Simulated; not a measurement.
# Zn2F4, a composed functional: a self-consistent calculation at fixed positions

Program: an electronic-structure code (development build), plane waves with its own PAW datasets. The cell is a slab in vacuum. It was generated, and needn't be a real material.

## Input

Lengths are in Å, energies in eV and positions fractional. Keys for the starting density, mixing and convergence are left out.

```yaml
crystal:
  lattice:
    - [3.110921, 0.0, 0.0]
    - [-0.050914, -6.553712, 0.0]
    - [0.0, 0.0, 19.0850628]
  atoms:
    - { symbol: Zn, position: [0.009653, 0.868129, 0.44537448] }
    - { symbol: Zn, position: [0.520043, 0.386408, 0.45462091] }
    - { symbol: F, position: [0.984224, 0.887612, 0.55462552] }
    - { symbol: F, position: [0.454316, 0.098747, 0.44609143] }
    - { symbol: F, position: [0.093225, 0.391404, 0.52051464] }
    - { symbol: F, position: [0.480058, 0.702275, 0.4552002] }
kpoints:
  mp_grid: { grid: [6, 3, 1], shift: [0.5, 0.0, 0.0] }
magnetization:
  spin_polarized: false
scf:
  occupations: { method: cold, width: 0.1571 }
  lower_state_search: "off"
hamiltonian:
  pseudopotentials: { kind: paw }
  xc:
    exchange: { pbe: { weight: 1.0, kappa: 1.051, mu: 0.1646 } }
    correlation: lyp
efield:
  axis: 3
  dipole_correction: true
basis:
  ecutwfc: 420
```

## Result

- Free energy: -9809.7336 eV per cell, -1634.9556 eV per atom (its zero depends on the PAW datasets)
- Energy extrapolated to zero smearing: -9809.7412 eV per cell
- Valence electrons: 52
- k-points at the start of the run: 9
- Spin: not polarised

Electrons near each atom are the smooth valence density's integral over a sphere (radii in Å: Zn 1.40, F 0.96). The spheres may overlap, only waves up to 11 Å⁻¹ are summed, and the values aren't ionic charges.

| Atom | Electrons |
|---|---|
| Zn 1 | 11.57 |
| Zn 2 | 11.61 |
| F 3 | 6.51 |
| F 4 | 6.69 |
| F 5 | 6.65 |
| F 6 | 6.73 |

Long-wave Fourier components of the smooth valence density, as its integral over the cell times exp(-iG·r), in electrons:

| h k l | d, Å | Re | Im |
|---|---|---|---|
| 0 0 1 | 19.085 | -49.2 | -8.09 |
| 0 0 2 | 9.543 | 41.5 | 14.9 |
| 0 1 0 | 6.554 | 2.59 | 3.51 |
| 0 0 3 | 6.362 | -30.1 | -19.5 |
| 0 1 1 | 6.198 | -1.79 | -3.41 |
| 0 1 -1 | 6.198 | -2.18 | -2.71 |
| 0 1 2 | 5.402 | -0.09 | 2.44 |
| 0 1 -2 | 5.402 | 0.73 | 1.18 |
| 0 0 4 | 4.771 | 17.0 | 21.4 |
| 0 1 3 | 4.565 | 2.72 | -0.77 |
| 0 1 -3 | 4.565 | 1.38 | 0.76 |
| 0 1 4 | 3.857 | -5.57 | -1.28 |
| 0 1 -4 | 3.857 | -3.65 | -2.75 |
| 0 0 5 | 3.817 | -4.07 | -20.7 |

This state isn't known to be the ground state.
